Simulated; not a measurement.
# CuO2Cr, HSE06: a self-consistent calculation at fixed positions

Program: an electronic-structure code (development build), plane waves with its own PAW datasets. The cell matches entry 8104066 of the Crystallography Open Database, at 1.008 times its volume per atom.

## Input

Lengths are in Å, energies in eV and positions fractional. Keys for the starting density, mixing and convergence are left out.

```yaml
crystal:
  lattice:
    - [1.4909246, 0.86078908, 5.71619708]
    - [-1.4909246, 0.86078908, 5.71619708]
    - [0.0, -1.72156813, 5.71619708]
  atoms:
    - { symbol: Cu, position: [0.0, 0.0, 0.0], spin: 1.0 }
    - { symbol: O, position: [0.10792, 0.10792, 0.10792], spin: 0.0 }
    - { symbol: O, position: [0.89208, 0.89208, 0.89208], spin: 0.0 }
    - { symbol: Cr, position: [0.5, 0.5, 0.5], spin: 3.0 }
kpoints:
  mp_grid: { grid: [4, 4, 4], shift: [0, 0, 0] }
magnetization:
  spin_polarized: true
scf:
  occupations: { method: fermi_dirac }
hamiltonian:
  pseudopotentials: { kind: paw }
  xc: hse06
basis:
  ecutwfc: 420
```

## Result

The hybrid ran on the mesh above. Its free energy and density were then corrected to a 7×7×7 mesh, by adding the change that a PBE run showed between the two meshes.

- Free energy: -11137.0749 eV per cell, -2784.2687 eV per atom (its zero depends on the PAW datasets)
- Valence electrons: 45
- k-points at the start of the run: 13
- Spin: collinear
- Total spin moment of the cell: about 3.0 μB

Electrons near each atom are the smooth valence density's integral over a sphere (radii in Å: Cu 1.40, O 0.95, Cr 1.40). The spheres may overlap, only waves up to 11 Å⁻¹ are summed, and the values aren't ionic charges. The spin moments are the program's own, from other spheres that don't overlap.

| Atom | Electrons | Spin moment, μB |
|---|---|---|
| Cu 1 | 18.94 | 0.00 |
| O 2 | 5.81 | 0.00 |
| O 3 | 5.81 | 0.00 |
| Cr 4 | 14.00 | 2.49 |

Long-wave Fourier components of the smooth valence density, as its integral over the cell times exp(-iG·r), in electrons:

| h k l | d, Å | Re | Im |
|---|---|---|---|
| 1 1 1 | 5.716 | 0.29 | 0.00 |
| 2 2 2 | 2.858 | 18.1 | 0.00 |
| 1 0 0 | 2.554 | 11.4 | 0.00 |
| 0 0 1 | 2.554 | 11.4 | 0.00 |
| 0 1 0 | 2.554 | 11.4 | 0.00 |
| 1 0 1 | 2.473 | 22.9 | 0.00 |
| 0 1 1 | 2.473 | 22.9 | 0.00 |
| 1 1 0 | 2.473 | 22.9 | 0.00 |
| 2 1 1 | 2.212 | 13.4 | 0.00 |
| 1 1 2 | 2.212 | 13.4 | 0.00 |
| 1 2 1 | 2.212 | 13.4 | 0.00 |
| 2 1 2 | 2.063 | -1.22 | 0.00 |
| 1 2 2 | 2.063 | -1.22 | 0.00 |
| 2 2 1 | 2.063 | -1.22 | 0.00 |

This state isn't known to be the ground state. A hybrid can settle in a wrong state on a partly filled d or f shell, so these values are doubtful.
